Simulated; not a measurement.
# RhSbYb, PBE: a self-consistent calculation at fixed positions

Program: an electronic-structure code (development build), plane waves with its own PAW datasets. The cell is a known structure type with other elements put in, then strained and with its atoms displaced. It was generated, and needn't be a real material.

## Input

Lengths are in Å, energies in eV and positions fractional. Keys for the starting density, mixing and convergence are left out.

```yaml
crystal:
  lattice:
    - [0.006942, 3.294932, 3.286467]
    - [3.262247, -0.014015, 3.307423]
    - [3.225337, 3.278978, 0.022895]
  atoms:
    - { symbol: Rh, position: [0.967039, 0.9995, 0.039963] }
    - { symbol: Sb, position: [0.411568, 0.529887, 0.510873] }
    - { symbol: Yb, position: [0.207513, 0.248858, 0.266374] }
kpoints:
  mp_grid: { grid: [5, 5, 5], shift: [0.5, 0.0, 0.5] }
magnetization:
  spin_polarized: false
scf:
  occupations: { method: fermi_dirac }
  lower_state_search: "off"
hamiltonian:
  pseudopotentials: { kind: paw }
  xc: pbe
basis:
  ecutwfc: 420
```

## Result

- Free energy: -26682.1429 eV per cell, -8894.0476 eV per atom (its zero depends on the PAW datasets)
- Energy extrapolated to zero smearing: -26682.0538 eV per cell
- Valence electrons: 56
- k-points at the start of the run: 63
- Spin: not polarised

Electrons near each atom are the smooth valence density's integral over a sphere (radii in Å: Rh 1.40, Sb 1.40, Yb 1.40). The spheres may overlap, only waves up to 11 Å⁻¹ are summed, and the values aren't ionic charges.

| Atom | Electrons |
|---|---|
| Rh 1 | 16.12 |
| Sb 2 | 13.23 |
| Yb 3 | 22.36 |

Long-wave Fourier components of the smooth valence density, as its integral over the cell times exp(-iG·r), in electrons:

| h k l | d, Å | Re | Im |
|---|---|---|---|
| 0 1 0 | 3.807 | 2.46 | -16.5 |
| 1 1 1 | 3.785 | -0.56 | 14.6 |
| 1 0 0 | 3.775 | 8.28 | -20.8 |
| 0 0 1 | 3.750 | -0.14 | -20.7 |
| 1 0 1 | 3.294 | 2.88 | 1.11 |
| 1 1 0 | 3.285 | 3.49 | 1.13 |
| 0 1 1 | 3.240 | 3.07 | -3.56 |
| 2 1 1 | 2.327 | 25.1 | 12.4 |
| 0 1 -1 | 2.325 | 28.5 | 2.76 |
| 1 2 1 | 2.322 | 28.5 | 2.87 |
| 1 -1 0 | 2.321 | 26.4 | 9.87 |
| 1 1 2 | 2.299 | 28.0 | 0.14 |
| 1 0 -1 | 2.292 | 25.5 | 12.5 |
| 1 -1 1 | 1.990 | 3.95 | -15.5 |

This state isn't known to be the ground state.
